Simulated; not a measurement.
# C4NSeFH4, r2SCAN: a self-consistent calculation at fixed positions

Program: an electronic-structure code (development build), plane waves with its own PAW datasets. The system is an isolated atom, molecule or cluster in a periodic box.

## Input

Lengths are in Å, energies in eV and positions fractional. Keys for the starting density, mixing and convergence are left out.

```yaml
crystal:
  lattice:
    - [11.640476, 0.0, 0.0]
    - [0.0, 12.096646, 0.0]
    - [0.0, 0.0, 12.353386]
  atoms:
    - { symbol: C, position: [0.459872302, 0.446168324, 0.406814446], spin: 0.1429 }
    - { symbol: C, position: [0.516461535, 0.490283475, 0.510657107], spin: 0.1429 }
    - { symbol: C, position: [0.592804076, 0.585735058, 0.4814237], spin: 0.1429 }
    - { symbol: "N", position: [0.659685198, 0.658362437, 0.464515636], spin: 0.1429 }
    - { symbol: C, position: [0.421533629, 0.532383093, 0.585877837], spin: 0.1429 }
    - { symbol: Se, position: [0.340314802, 0.435558396, 0.659119588], spin: 0.1429 }
    - { symbol: F, position: [0.422954604, 0.341637563, 0.424233093], spin: 0.1429 }
    - { symbol: H, position: [0.524290143, 0.444672413, 0.340880412] }
    - { symbol: H, position: [0.391006677, 0.495423195, 0.379337114] }
    - { symbol: H, position: [0.564462088, 0.422894533, 0.547141116] }
    - { symbol: H, position: [0.401858003, 0.614332978, 0.591897641] }
kpoints:
  mp_grid: { grid: [1, 1, 1], shift: [0.0, 0.0, 0.0] }
magnetization:
  spin_polarized: true
scf:
  occupations: { method: gaussian, width: 0.04 }
hamiltonian:
  pseudopotentials: { kind: paw }
  xc: r2scan
basis:
  ecutwfc: 500
total_charge: 1
```

## Result

- Free energy: -7732.9448 eV per cell, -702.9950 eV per atom (its zero depends on the PAW datasets)
- Energy extrapolated to zero smearing: -7732.9448 eV per cell
- Valence electrons: 47
- k-points at the start of the run: 1
- Spin: collinear
- Total spin moment of the cell: about 1.0 μB

Electrons near each atom are the smooth valence density's integral over a sphere (radii in Å: C 1.06, N 1.02, Se 1.40, F 0.96, H 0.66). The spheres may overlap, only waves up to 11 Å⁻¹ are summed, and the values aren't ionic charges. The spin moments are the program's own, from other spheres that don't overlap.

| Atom | Electrons | Spin moment, μB |
|---|---|---|
| C 1 | 4.96 | 0.00 |
| C 2 | 4.66 | 0.01 |
| C 3 | 4.73 | 0.00 |
| N 4 | 5.11 | 0.01 |
| C 5 | 4.29 | -0.02 |
| Se 6 | 14.97 | 0.23 |
| F 7 | 6.86 | 0.01 |
| H 8 | 0.85 | 0.00 |
| H 9 | 0.93 | 0.00 |
| H 10 | 0.86 | 0.00 |
| H 11 | 0.94 | 0.01 |

Long-wave Fourier components of the smooth valence density, as its integral over the cell times exp(-iG·r), in electrons:

| h k l | d, Å | Re | Im |
|---|---|---|---|
| 0 0 1 | 12.353 | -35.9 | 7.41 |
| 0 1 0 | 12.097 | -37.8 | -6.53 |
| 1 0 0 | 11.640 | -33.9 | -12.6 |
| 0 1 1 | 8.643 | 30.2 | -5.10 |
| 0 1 -1 | 8.643 | 26.4 | 11.3 |
| 1 0 1 | 8.472 | 37.2 | 3.52 |
| 1 0 -1 | 8.472 | 16.5 | 8.17 |
| 1 1 0 | 8.388 | 15.9 | 17.3 |
| 1 -1 0 | 8.388 | 38.9 | 6.43 |
| 1 1 1 | 6.939 | -21.6 | -7.28 |
| 1 1 -1 | 6.939 | -3.55 | -11.1 |
| 1 -1 1 | 6.939 | -39.9 | 2.11 |
| 1 -1 -1 | 6.939 | -20.2 | -7.28 |
| 0 0 2 | 6.177 | 12.7 | -4.50 |

This state isn't known to be the ground state.
